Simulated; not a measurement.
# Lu2Si2In, a composed functional: a self-consistent calculation at fixed positions

Program: an electronic-structure code (development build), plane waves with its own PAW datasets. The cell is a known structure type with other elements put in, at an estimated volume. It was generated, and needn't be a real material.

## Input

Lengths are in Å, energies in eV and positions fractional. Keys for the starting density, mixing and convergence are left out.

```yaml
crystal:
  lattice:
    - [0.0, 0.0, 4.13153]
    - [4.345283, -2.923359, 2.065765]
    - [4.345283, 2.923359, -2.065765]
  atoms:
    - { symbol: Lu, position: [0.5, 0.71113, 0.71113] }
    - { symbol: Lu, position: [0.5, 0.28887, 0.28887] }
    - { symbol: Si, position: [0.7893, 0.7107, 0.2893] }
    - { symbol: Si, position: [0.2107, 0.2893, 0.7107] }
    - { symbol: In, position: [0.0, 0.0, 0.0] }
kpoints:
  mp_grid: { grid: [5, 4, 4], shift: [0.5, 0.0, 0.0] }
magnetization:
  spin_polarized: false
scf:
  occupations: { method: fermi_dirac }
  lower_state_search: "off"
hamiltonian:
  pseudopotentials: { kind: paw }
  xc: { exchange: r2scan, correlation: pbesol }
basis:
  ecutwfc: 500
```

## Result

- Free energy: -36417.2571 eV per cell, -7283.4514 eV per atom (its zero depends on the PAW datasets)
- Energy extrapolated to zero smearing: -36417.2241 eV per cell
- Valence electrons: 71
- k-points at the start of the run: 27
- Spin: not polarised

Electrons near each atom are the smooth valence density's integral over a sphere (radii in Å: Lu 1.40, Si 1.40, In 1.40). The spheres may overlap, only waves up to 11 Å⁻¹ are summed, and the values aren't ionic charges.

| Atom | Electrons |
|---|---|
| Lu 1 | 22.84 |
| Lu 2 | 22.84 |
| Si 3 | 3.48 |
| Si 4 | 3.48 |
| In 5 | 11.66 |

Long-wave Fourier components of the smooth valence density, as its integral over the cell times exp(-iG·r), in electrons:

| h k l | d, Å | Re | Im |
|---|---|---|---|
| 0 0 1 | 4.851 | -1.19 | 0.00 |
| 0 1 0 | 4.851 | -1.19 | 0.00 |
| 0 1 1 | 4.345 | -21.8 | 0.00 |
| 1 0 -1 | 3.731 | 14.6 | 0.00 |
| 1 1 0 | 3.731 | 14.6 | 0.00 |
| 1 0 0 | 3.374 | -27.5 | 0.00 |
| 1 1 -1 | 3.374 | -27.5 | 0.00 |
| 0 1 -1 | 2.923 | 39.3 | 0.00 |
| 1 0 -2 | 2.665 | 35.2 | 0.00 |
| 1 1 1 | 2.665 | 35.2 | 0.00 |
| 1 2 0 | 2.665 | 35.2 | 0.00 |
| 1 -1 -1 | 2.665 | 35.2 | 0.00 |
| 0 1 2 | 2.596 | 27.1 | 0.00 |
| 0 2 1 | 2.596 | 27.1 | 0.00 |

This state isn't known to be the ground state.
